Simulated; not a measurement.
# CZr, a composed functional: a self-consistent calculation at fixed positions

Program: an electronic-structure code (development build), plane waves with its own PAW datasets. The cell matches entry 1539492 of the Crystallography Open Database, at 1.023 times its volume per atom.

## Input

Lengths are in Å, energies in eV and positions fractional. Keys for the starting density, mixing and convergence are left out.

```yaml
crystal:
  lattice:
    - [0.0, 2.38301101, 2.38301101]
    - [2.38301101, 0.0, 2.38301101]
    - [2.38301101, 2.38301101, 0.0]
  atoms:
    - { symbol: C, position: [0.0, 0.0, 0.0] }
    - { symbol: Zr, position: [0.5, 0.5, 0.5] }
kpoints:
  mp_grid: { grid: [6, 6, 6], shift: [0.0, 0.0, 0.0] }
magnetization:
  spin_polarized: false
scf:
  occupations: { method: gaussian, width: 0.0625 }
  lower_state_search: "off"
hamiltonian:
  pseudopotentials: { kind: paw }
  xc:
    exchange: { pbe: { weight: 1.0, kappa: 1.282, mu: 0.2797 } }
    correlation: pbe
basis:
  ecutwfc: 420
```

## Result

- Free energy: -4485.4906 eV per cell, -2242.7453 eV per atom (its zero depends on the PAW datasets)
- Energy extrapolated to zero smearing: -4485.4905 eV per cell
- Valence electrons: 16
- k-points at the start of the run: 16
- Spin: not polarised

Electrons near each atom are the smooth valence density's integral over a sphere (radii in Å: C 1.06, Zr 1.40). The spheres may overlap, only waves up to 11 Å⁻¹ are summed, and the values aren't ionic charges.

| Atom | Electrons |
|---|---|
| C 1 | 3.80 |
| Zr 2 | 10.16 |

Long-wave Fourier components of the smooth valence density, as its integral over the cell times exp(-iG·r), in electrons:

| h k l | d, Å | Re | Im |
|---|---|---|---|
| 0 0 1 | 2.752 | -3.11 | 0.00 |
| 0 1 0 | 2.752 | -3.11 | 0.00 |
| 1 0 0 | 2.752 | -3.11 | 0.00 |
| 1 1 1 | 2.752 | -3.11 | 0.00 |
| 0 1 1 | 2.383 | 6.10 | 0.00 |
| 1 0 1 | 2.383 | 6.10 | 0.00 |
| 1 1 0 | 2.383 | 6.10 | 0.00 |
| 0 1 -1 | 1.685 | 2.77 | 0.00 |
| 1 0 -1 | 1.685 | 2.77 | 0.00 |
| 1 1 2 | 1.685 | 2.77 | 0.00 |
| 1 2 1 | 1.685 | 2.77 | 0.00 |
| 1 -1 0 | 1.685 | 2.77 | 0.00 |
| 2 1 1 | 1.685 | 2.77 | 0.00 |
| 0 1 2 | 1.437 | -0.90 | 0.00 |

This state isn't known to be the ground state.
